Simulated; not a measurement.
# Zn2Pr2, PBE +U: a self-consistent calculation at fixed positions

Program: an electronic-structure code (development build), plane waves with its own PAW datasets. The cell matches entry 1538771 of the Crystallography Open Database, at 1.037 times its volume per atom.

## Input

Lengths are in Å, energies in eV and positions fractional. Keys for the starting density, mixing and convergence are left out.

```yaml
crystal:
  lattice:
    - [3.72888961, 0.0, 0.0]
    - [0.0, 7.45777922, 0.0]
    - [0.0, 0.0, 3.72888961]
  atoms:
    - { symbol: Zn, position: [0.5, 0.25, 0.5] }
    - { symbol: Zn, position: [0.5, 0.75, 0.5] }
    - { symbol: Pr, position: [0.0, 0.0, 0.0], spin: 2.0 }
    - { symbol: Pr, position: [0.0, 0.5, 0.0], spin: 2.0 }
kpoints:
  mp_grid: { grid: [5, 3, 5], shift: [0.0, 0.0, 0.0] }
magnetization:
  spin_polarized: true
scf:
  occupations: { method: fermi_dirac }
hamiltonian:
  pseudopotentials: { kind: paw }
  xc: pbe
  hubbard:
    projectors: all-electron-ortho-atomic
    sites: [{ species: Pr, l: f, u_eff: 6.13 }]
basis:
  ecutwfc: 420
```

## Result

- Free energy: -20507.0862 eV per cell, -5126.7715 eV per atom (its zero depends on the PAW datasets)
- Energy extrapolated to zero smearing: -20507.0297 eV per cell
- Valence electrons: 50
- k-points at the start of the run: 38 (the crystal's symmetry wasn't imposed)
- Spin: collinear
- Total spin moment of the cell: about 4.9 μB

Electrons near each atom are the smooth valence density's integral over a sphere (radii in Å: Zn 1.40, Pr 1.40). The spheres may overlap, only waves up to 11 Å⁻¹ are summed, and the values aren't ionic charges. The spin moments are the program's own, from other spheres that don't overlap.

| Atom | Electrons | Spin moment, μB |
|---|---|---|
| Zn 1 | 11.19 | 0.03 |
| Zn 2 | 11.19 | 0.03 |
| Pr 3 | 10.40 | 2.18 |
| Pr 4 | 10.40 | 2.18 |

Long-wave Fourier components of the smooth valence density, as its integral over the cell times exp(-iG·r), in electrons:

| h k l | d, Å | Re | Im |
|---|---|---|---|
| 0 0 1 | 3.729 | -4.40 | 0.00 |
| 0 2 0 | 3.729 | -4.38 | 0.00 |
| 1 0 0 | 3.729 | -4.40 | 0.00 |
| 0 2 1 | 2.637 | 24.6 | 0.00 |
| 0 2 -1 | 2.637 | 24.6 | 0.00 |
| 1 0 1 | 2.637 | 24.6 | 0.00 |
| 1 0 -1 | 2.637 | 24.6 | 0.00 |
| 1 2 0 | 2.637 | 24.6 | 0.00 |
| 1 -2 0 | 2.637 | 24.6 | 0.00 |
| 1 2 1 | 2.153 | -7.38 | 0.00 |
| 1 2 -1 | 2.153 | -7.38 | 0.00 |
| 1 -2 1 | 2.153 | -7.38 | 0.00 |
| 1 -2 -1 | 2.153 | -7.38 | 0.00 |
| 0 0 2 | 1.864 | 15.9 | 0.00 |

This state isn't known to be the ground state. An open f shell has many self-consistent states, and a run often ends in a higher one.
